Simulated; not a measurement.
# Nb2MnBa3O9, PBE: a self-consistent calculation at fixed positions

Program: an electronic-structure code (development build), plane waves with its own PAW datasets. The cell is strained, with displaced atoms. It was generated, and needn't be a real material.

## Input

Lengths are in Å, energies in eV and positions fractional. Keys for the starting density, mixing and convergence are left out.

```yaml
crystal:
  lattice:
    - [2.880201, 4.988235, 0.069859]
    - [-3.002666, 5.058947, 0.060183]
    - [0.011892, 0.092275, 7.235047]
  atoms:
    - { symbol: Nb, position: [0.352025, 0.289639, 0.188485] }
    - { symbol: Nb, position: [0.640621, 0.668199, 0.832224] }
    - { symbol: Mn, position: [0.937494, 0.063957, 0.478329] }
    - { symbol: Ba, position: [0.978628, 0.021207, 0.004211] }
    - { symbol: Ba, position: [0.270815, 0.392633, 0.667362] }
    - { symbol: Ba, position: [0.673403, 0.639287, 0.318392] }
    - { symbol: O, position: [0.514402, 0.515754, 0.007707] }
    - { symbol: O, position: [0.010204, 0.476338, 0.003082] }
    - { symbol: O, position: [0.447298, 0.013366, 0.982644] }
    - { symbol: O, position: [0.210636, 0.080949, 0.303246] }
    - { symbol: O, position: [0.68602, 0.205984, 0.359906] }
    - { symbol: O, position: [0.178006, 0.705356, 0.29711] }
    - { symbol: O, position: [0.322692, 0.812219, 0.693942] }
    - { symbol: O, position: [0.8041, 0.802336, 0.639098] }
    - { symbol: O, position: [0.81947, 0.352545, 0.646586] }
kpoints:
  mp_grid: { grid: [4, 4, 3], shift: [0.0, 0.5, 0.5] }
magnetization:
  spin_polarized: false
scf:
  occupations: { method: fermi_dirac, width: 0.0466 }
  lower_state_search: "off"
hamiltonian:
  pseudopotentials: { kind: paw }
  xc: pbe
basis:
  ecutwfc: 420
```

## Result

- Free energy: -35970.5774 eV per cell, -2398.0385 eV per atom (its zero depends on the PAW datasets)
- Energy extrapolated to zero smearing: -35970.5454 eV per cell
- Valence electrons: 125
- k-points at the start of the run: 24
- Spin: not polarised

Electrons near each atom are the smooth valence density's integral over a sphere (radii in Å: Nb 1.40, Mn 1.40, Ba 1.40, O 0.95). The spheres may overlap, only waves up to 11 Å⁻¹ are summed, and the values aren't ionic charges.

| Atom | Electrons |
|---|---|
| Nb 1 | 11.46 |
| Nb 2 | 12.01 |
| Mn 3 | 15.90 |
| Ba 4 | 7.42 |
| Ba 5 | 7.41 |
| Ba 6 | 7.46 |
| O 7 | 5.76 |
| O 8 | 5.64 |
| O 9 | 5.69 |
| O 10 | 5.69 |
| O 11 | 5.94 |
| O 12 | 5.56 |
| O 13 | 5.69 |
| O 14 | 5.64 |
| O 15 | 5.68 |

Long-wave Fourier components of the smooth valence density, as its integral over the cell times exp(-iG·r), in electrons:

| h k l | d, Å | Re | Im |
|---|---|---|---|
| 0 0 1 | 7.233 | -2.36 | -3.75 |
| 0 1 0 | 5.130 | 1.50 | -3.28 |
| 1 0 0 | 5.022 | 0.55 | 3.13 |
| 1 1 0 | 5.021 | 7.13 | -8.68 |
| 0 1 1 | 4.204 | -26.7 | -2.41 |
| 1 1 1 | 4.176 | -5.39 | -7.83 |
| 0 1 -1 | 4.165 | 2.82 | 10.2 |
| 1 0 1 | 4.157 | -26.5 | -9.75 |
| 1 0 -1 | 4.095 | -3.97 | -7.23 |
| 1 1 -1 | 4.076 | -27.0 | 0.52 |
| 0 0 2 | 3.617 | 0.23 | 1.66 |
| 1 1 2 | 2.971 | 19.0 | 8.01 |
| 0 1 2 | 2.970 | 4.92 | -2.02 |
| 1 0 2 | 2.958 | 5.70 | 9.21 |

This state isn't known to be the ground state.
